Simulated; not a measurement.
# Zn4Pd2O8, r2SCAN: a self-consistent calculation at fixed positions

Program: an electronic-structure code (development build), plane waves with its own PAW datasets. The cell is a slab in vacuum. It was generated, and needn't be a real material.

## Input

Lengths are in Å, energies in eV and positions fractional. Keys for the starting density, mixing and convergence are left out.

```yaml
crystal:
  lattice:
    - [8.464292, 0.0, 0.0]
    - [-0.024967, -5.928829, 0.0]
    - [0.0, 0.0, 18.80853843]
  atoms:
    - { symbol: Zn, position: [0.851799, 0.370246, 0.54040505] }
    - { symbol: Zn, position: [0.864378, 0.897961, 0.54244411] }
    - { symbol: Zn, position: [0.639539, 0.125212, 0.45192241] }
    - { symbol: Zn, position: [0.131334, 0.612524, 0.46714128] }
    - { symbol: Pd, position: [0.274454, 0.138896, 0.53775524] }
    - { symbol: Pd, position: [0.490728, 0.616307, 0.54141562] }
    - { symbol: O, position: [0.61534, 0.879676, 0.54807759] }
    - { symbol: O, position: [0.145213, 0.391738, 0.53868601] }
    - { symbol: O, position: [0.354455, 0.638437, 0.46698249] }
    - { symbol: O, position: [0.376581, 0.129118, 0.46320077] }
    - { symbol: O, position: [0.644568, 0.379724, 0.53604516] }
    - { symbol: O, position: [0.140017, 0.856801, 0.54498072] }
    - { symbol: O, position: [0.870405, 0.117845, 0.4604899] }
    - { symbol: O, position: [0.876942, 0.602859, 0.45924235] }
kpoints:
  mp_grid: { grid: [2, 3, 1], shift: [0.0, 0.0, 0.0] }
magnetization:
  spin_polarized: false
scf:
  occupations: { method: fermi_dirac }
  lower_state_search: "off"
hamiltonian:
  pseudopotentials: { kind: paw }
  xc: r2scan
efield:
  axis: 3
  dipole_correction: true
basis:
  ecutwfc: 500
```

## Result

- Free energy: -31802.3136 eV per cell, -2271.5938 eV per atom (its zero depends on the PAW datasets)
- Energy extrapolated to zero smearing: -31802.2047 eV per cell
- Valence electrons: 132
- k-points at the start of the run: 4
- Spin: not polarised

Electrons near each atom are the smooth valence density's integral over a sphere (radii in Å: Zn 1.40, Pd 1.40, O 0.95). The spheres may overlap, only waves up to 11 Å⁻¹ are summed, and the values aren't ionic charges.

| Atom | Electrons |
|---|---|
| Zn 1 | 11.71 |
| Zn 2 | 11.09 |
| Zn 3 | 11.04 |
| Zn 4 | 11.67 |
| Pd 5 | 18.12 |
| Pd 6 | 17.70 |
| O 7 | 5.57 |
| O 8 | 5.64 |
| O 9 | 5.64 |
| O 10 | 5.75 |
| O 11 | 5.71 |
| O 12 | 5.51 |
| O 13 | 5.55 |
| O 14 | 5.46 |

Long-wave Fourier components of the smooth valence density, as its integral over the cell times exp(-iG·r), in electrons:

| h k l | d, Å | Re | Im |
|---|---|---|---|
| 0 0 1 | 18.808 | -126 | 9.47 |
| 0 0 2 | 9.404 | 111 | -17.6 |
| 1 0 0 | 8.464 | -4.86 | -0.73 |
| 1 0 1 | 7.719 | 5.48 | -0.43 |
| 1 0 -1 | 7.719 | 3.50 | 2.41 |
| 1 0 2 | 6.291 | -5.15 | 0.90 |
| 1 0 -2 | 6.291 | -1.75 | -4.34 |
| 0 0 3 | 6.269 | -87.3 | 23.3 |
| 0 1 0 | 5.929 | -1.99 | -2.71 |
| 0 1 1 | 5.655 | 0.99 | 2.09 |
| 0 1 -1 | 5.655 | 3.36 | 3.19 |
| 1 0 3 | 5.038 | 3.92 | -0.65 |
| 1 0 -3 | 5.038 | 0.05 | 6.21 |
| 0 1 2 | 5.015 | -0.65 | -1.40 |

This state isn't known to be the ground state.
